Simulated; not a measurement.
# HoCr4As3, a composed functional: a self-consistent calculation at fixed positions

Program: an electronic-structure code (development build), plane waves with its own PAW datasets. The cell is a known structure type with other elements put in, at an estimated volume. It was generated, and needn't be a real material.

## Input

Lengths are in Å, energies in eV and positions fractional. Keys for the starting density, mixing and convergence are left out.

```yaml
crystal:
  lattice:
    - [3.96686586, 0.0, 0.0]
    - [-1.98343293, 3.43540931, 0.0]
    - [-1.98343293, 1.14513644, 10.91644304]
  atoms:
    - { symbol: Ho, position: [0.5, 0.5, 0.5] }
    - { symbol: Cr, position: [0.08647, 0.91353, 0.25941] }
    - { symbol: Cr, position: [0.91353, 0.08647, 0.74059] }
    - { symbol: Cr, position: [0.30242, 0.69758, 0.90726] }
    - { symbol: Cr, position: [0.69758, 0.30242, 0.09274] }
    - { symbol: As, position: [0.231, 0.769, 0.693] }
    - { symbol: As, position: [0.769, 0.231, 0.307] }
    - { symbol: As, position: [0.0, 0.0, 0.0] }
kpoints:
  mp_grid: { grid: [5, 5, 2], shift: [0.5, 0.5, 0.0] }
magnetization:
  spin_polarized: false
scf:
  occupations: { method: fermi_dirac }
  lower_state_search: "off"
hamiltonian:
  pseudopotentials: { kind: paw }
  xc: { exchange: { rpw86: 0.52, slater: 0.48 }, correlation: lyp }
basis:
  ecutwfc: 420
```

## Result

- Free energy: -39053.2023 eV per cell, -4881.6503 eV per atom (its zero depends on the PAW datasets)
- Energy extrapolated to zero smearing: -39052.6009 eV per cell
- Valence electrons: 122
- k-points at the start of the run: 18
- Spin: not polarised

Electrons near each atom are the smooth valence density's integral over a sphere (radii in Å: Ho 1.40, Cr 1.40, As 1.40). The spheres may overlap, only waves up to 11 Å⁻¹ are summed, and the values aren't ionic charges.

| Atom | Electrons |
|---|---|
| Ho 1 | 18.90 |
| Cr 2 | 13.51 |
| Cr 3 | 13.51 |
| Cr 4 | 13.43 |
| Cr 5 | 13.43 |
| As 6 | 14.58 |
| As 7 | 14.58 |
| As 8 | 14.42 |

Long-wave Fourier components of the smooth valence density, as its integral over the cell times exp(-iG·r), in electrons:

| h k l | d, Å | Re | Im |
|---|---|---|---|
| 0 0 1 | 10.916 | 5.16 | 0.00 |
| 0 0 2 | 5.458 | -3.45 | 0.00 |
| 0 0 3 | 3.639 | 15.9 | 0.00 |
| 0 1 0 | 3.417 | 9.65 | 0.00 |
| 1 0 0 | 3.417 | 9.65 | 0.00 |
| 1 -1 -1 | 3.417 | 9.65 | 0.00 |
| 1 -1 0 | 3.362 | -2.24 | 0.00 |
| 0 1 1 | 3.362 | -2.24 | 0.00 |
| 1 0 -1 | 3.362 | -2.24 | 0.00 |
| 0 1 -1 | 3.168 | 36.8 | 0.00 |
| 1 0 1 | 3.168 | 36.8 | 0.00 |
| 1 -1 -2 | 3.168 | 36.8 | 0.00 |
| 0 1 2 | 3.042 | -28.3 | 0.00 |
| 1 0 -2 | 3.042 | -28.3 | 0.00 |

This state isn't known to be the ground state.
